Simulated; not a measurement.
# SC4H12, r2SCAN: a self-consistent calculation at fixed positions

Program: an electronic-structure code (development build), plane waves with its own PAW datasets. The system is an isolated atom, molecule or cluster in a periodic box.

## Input

Lengths are in Å, energies in eV and positions fractional. Keys for the starting density, mixing and convergence are left out.

```yaml
crystal:
  lattice:
    - [12.120415, 0.0, 0.0]
    - [0.0, 12.284525, 0.0]
    - [0.0, 0.0, 12.61996]
  atoms:
    - { symbol: S, position: [0.485359474, 0.486912498, 0.497967461] }
    - { symbol: C, position: [0.405262111, 0.473137036, 0.610591873] }
    - { symbol: H, position: [0.379407754, 0.553818221, 0.631132937] }
    - { symbol: H, position: [0.334544813, 0.425201154, 0.590600978] }
    - { symbol: H, position: [0.449861051, 0.432948236, 0.678697735] }
    - { symbol: C, position: [0.428267195, 0.419334571, 0.398777146] }
    - { symbol: H, position: [0.351150674, 0.441084361, 0.371969913] }
    - { symbol: H, position: [0.481080081, 0.425981854, 0.321302265] }
    - { symbol: H, position: [0.415814015, 0.3300756, 0.419722912] }
    - { symbol: C, position: [0.623701138, 0.429269055, 0.519470946] }
    - { symbol: H, position: [0.654872132, 0.473755969, 0.589906791] }
    - { symbol: H, position: [0.608281647, 0.346512922, 0.545683184] }
    - { symbol: H, position: [0.665455187, 0.436106125, 0.457026533] }
    - { symbol: C, position: [0.506573546, 0.618456292, 0.474571962] }
    - { symbol: H, position: [0.459269898, 0.6699244, 0.523186307] }
    - { symbol: H, position: [0.583256964, 0.63601454, 0.468988226] }
    - { symbol: H, position: [0.475533625, 0.630920907, 0.391471645] }
kpoints:
  mp_grid: { grid: [1, 1, 1], shift: [0.0, 0.0, 0.0] }
magnetization:
  spin_polarized: false
scf:
  occupations: { method: fermi_dirac }
  lower_state_search: "off"
hamiltonian:
  pseudopotentials: { kind: paw }
  xc: r2scan
basis:
  ecutwfc: 500
```

## Result

- Free energy: -2097.1349 eV per cell, -123.3609 eV per atom (its zero depends on the PAW datasets)
- Energy extrapolated to zero smearing: -2097.0036 eV per cell
- Valence electrons: 34
- k-points at the start of the run: 1
- Spin: not polarised

Electrons near each atom are the smooth valence density's integral over a sphere (radii in Å: S 1.32, C 1.06, H 0.66). The spheres may overlap, only waves up to 11 Å⁻¹ are summed, and the values aren't ionic charges.

| Atom | Electrons |
|---|---|
| S 1 | 6.86 |
| C 2 | 4.62 |
| H 3 | 0.89 |
| H 4 | 0.89 |
| H 5 | 0.83 |
| C 6 | 4.67 |
| H 7 | 0.95 |
| H 8 | 0.77 |
| H 9 | 0.80 |
| C 10 | 4.70 |
| H 11 | 0.84 |
| H 12 | 0.87 |
| H 13 | 1.08 |
| C 14 | 4.88 |
| H 15 | 0.91 |
| H 16 | 1.07 |
| H 17 | 0.83 |

Long-wave Fourier components of the smooth valence density, as its integral over the cell times exp(-iG·r), in electrons:

| h k l | d, Å | Re | Im |
|---|---|---|---|
| 0 0 1 | 12.620 | -28.4 | -0.11 |
| 0 1 0 | 12.284 | -28.0 | -3.26 |
| 1 0 0 | 12.120 | -27.7 | -2.30 |
| 0 1 1 | 8.803 | 23.4 | 1.56 |
| 0 1 -1 | 8.803 | 23.5 | 2.69 |
| 1 0 1 | 8.742 | 23.4 | 1.41 |
| 1 0 -1 | 8.742 | 23.3 | 0.09 |
| 1 1 0 | 8.628 | 22.6 | 3.86 |
| 1 -1 0 | 8.628 | 23.1 | 0.40 |
| 1 1 1 | 7.122 | -19.5 | -0.80 |
| 1 1 -1 | 7.122 | -19.2 | -2.37 |
| 1 -1 1 | 7.122 | -19.4 | -0.77 |
| 1 -1 -1 | 7.122 | -18.7 | 0.85 |
| 0 0 2 | 6.310 | 16.7 | 0.35 |

This state isn't known to be the ground state.
